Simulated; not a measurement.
# K8P6, r2SCAN: a self-consistent calculation at fixed positions

Program: an electronic-structure code (development build), plane waves with its own PAW datasets. The cell is strained, with displaced atoms. It was generated, and needn't be a real material.

## Input

Lengths are in Å, energies in eV and positions fractional. Keys for the starting density, mixing and convergence are left out.

```yaml
crystal:
  lattice:
    - [4.964337, 0.005008, -0.009368]
    - [2.476616, -5.562624, -0.030453]
    - [0.027437, -0.068068, -14.754435]
  atoms:
    - { symbol: K, position: [0.475498, 0.034911, 0.741789] }
    - { symbol: K, position: [0.518515, 0.963038, 0.248048] }
    - { symbol: K, position: [0.199674, 0.599313, 0.609022] }
    - { symbol: K, position: [0.818853, 0.389739, 0.112519] }
    - { symbol: K, position: [0.819089, 0.377081, 0.389868] }
    - { symbol: K, position: [0.176726, 0.640917, 0.887917] }
    - { symbol: P, position: [0.888488, 0.235712, 0.873102] }
    - { symbol: P, position: [0.110106, 0.763208, 0.373953] }
    - { symbol: P, position: [0.09668, 0.761226, 0.11954] }
    - { symbol: P, position: [0.898675, 0.219892, 0.621936] }
    - { symbol: K, position: [0.490029, 0.999495, 0.503912] }
    - { symbol: K, position: [0.498258, 0.008997, 0.995851] }
    - { symbol: P, position: [0.77525, 0.424463, 0.740638] }
    - { symbol: P, position: [0.21967, 0.563745, 0.249743] }
kpoints:
  mp_grid: { grid: [4, 3, 2], shift: [0.5, 0.0, 0.0] }
magnetization:
  spin_polarized: false
scf:
  occupations: { method: cold, width: 0.0301 }
  lower_state_search: "off"
hamiltonian:
  pseudopotentials: { kind: paw }
  xc: r2scan
basis:
  ecutwfc: 500
```

## Result

- Free energy: -16901.9349 eV per cell, -1207.2811 eV per atom (its zero depends on the PAW datasets)
- Energy extrapolated to zero smearing: -16901.9350 eV per cell
- Valence electrons: 102
- k-points at the start of the run: 12
- Spin: not polarised

Electrons near each atom are the smooth valence density's integral over a sphere (radii in Å: K 1.40, P 1.39). The spheres may overlap, only waves up to 11 Å⁻¹ are summed, and the values aren't ionic charges.

| Atom | Electrons |
|---|---|
| K 1 | 7.88 |
| K 2 | 7.88 |
| K 3 | 7.86 |
| K 4 | 7.86 |
| K 5 | 7.86 |
| K 6 | 7.85 |
| P 7 | 4.48 |
| P 8 | 4.54 |
| P 9 | 4.49 |
| P 10 | 4.63 |
| K 11 | 7.85 |
| K 12 | 7.85 |
| P 13 | 4.74 |
| P 14 | 4.68 |

Long-wave Fourier components of the smooth valence density, as the integral over the cell of the density times exp(-iG·r), in electrons:

| h k l | d, Å | Re | Im |
|---|---|---|---|
| 0 0 1 | 14.754 | -0.76 | 0.42 |
| 0 0 2 | 7.377 | -2.77 | -1.47 |
| 0 1 0 | 5.565 | 2.12 | -0.34 |
| 0 1 1 | 5.223 | 4.92 | 2.33 |
| 0 1 -1 | 5.191 | -4.10 | 0.22 |
| 0 0 3 | 4.918 | 0.89 | 1.11 |
| 1 0 0 | 4.537 | -3.96 | -0.81 |
| 1 1 0 | 4.530 | -6.69 | -0.31 |
| 0 1 2 | 4.463 | 1.44 | 0.72 |
| 0 1 -2 | 4.423 | 3.58 | -0.76 |
| 1 1 1 | 4.340 | -4.39 | 1.54 |
| 1 0 -1 | 4.337 | -4.62 | 1.43 |
| 1 0 1 | 4.336 | 6.33 | -0.09 |
| 1 1 -1 | 4.322 | 4.61 | -0.05 |

This state isn't known to be the ground state.
